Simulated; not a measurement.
# NaW, r2SCANh: a self-consistent calculation at fixed positions

Program: an electronic-structure code (development build), plane waves with its own PAW datasets. The cell is a known structure type with other elements put in, then strained and with its atoms displaced. It was generated, and needn't be a real material.

## Input

Lengths are in Å, energies in eV and positions fractional. Keys for the starting density, mixing and convergence are left out.

```yaml
crystal:
  lattice:
    - [-0.065249, 2.688401, 2.674958]
    - [2.583565, -0.070947, 2.680656]
    - [2.547574, 2.658108, -0.034956]
  atoms:
    - { symbol: Na, position: [0.001685, 0.002076, 0.021129] }
    - { symbol: W, position: [0.504254, 0.469303, 0.501381] }
kpoints:
  mp_grid: { grid: [4, 4, 4], shift: [0, 0, 0] }
magnetization:
  spin_polarized: false
scf:
  occupations: { method: fermi_dirac }
hamiltonian:
  pseudopotentials: { kind: paw }
  xc: r2scanh
basis:
  ecutwfc: 500
```

## Result

The hybrid ran on the mesh above. Its free energy and density were then corrected to a 6×6×6 mesh, by adding the change that an r2SCAN run showed between the two meshes.

- Free energy: -11876.9338 eV per cell, -5938.4669 eV per atom (its zero depends on the PAW datasets)
- Valence electrons: 23
- k-points at the start of the run: 36
- Spin: not polarised

Electrons near each atom are the smooth valence density's integral over a sphere (radii in Å: Na 1.40, W 1.40). The spheres may overlap, only waves up to 11 Å⁻¹ are summed, and the values aren't ionic charges.

| Atom | Electrons |
|---|---|
| Na 1 | 8.99 |
| W 2 | 11.97 |

Long-wave Fourier components of the smooth valence density, as its integral over the cell times exp(-iG·r), in electrons:

| h k l | d, Å | Re | Im |
|---|---|---|---|
| 0 1 0 | 3.121 | -0.66 | -1.52 |
| 1 0 0 | 3.114 | -0.78 | 0.13 |
| 0 0 1 | 3.065 | -0.75 | -0.81 |
| 1 1 1 | 3.012 | -0.57 | -2.15 |
| 1 0 1 | 2.707 | 12.6 | -1.12 |
| 1 1 0 | 2.695 | 12.5 | 0.90 |
| 0 1 1 | 2.597 | 12.0 | 0.21 |
| 0 1 -1 | 1.925 | 8.71 | 1.35 |
| 1 -1 0 | 1.911 | 8.70 | -0.79 |
| 2 1 1 | 1.895 | 8.56 | -0.38 |
| 1 0 -1 | 1.881 | 8.57 | 0.55 |
| 1 2 1 | 1.859 | 8.19 | 0.35 |
| 1 1 2 | 1.839 | 8.12 | -0.91 |
| 1 -1 1 | 1.648 | 1.96 | 0.00 |

This state isn't known to be the ground state.
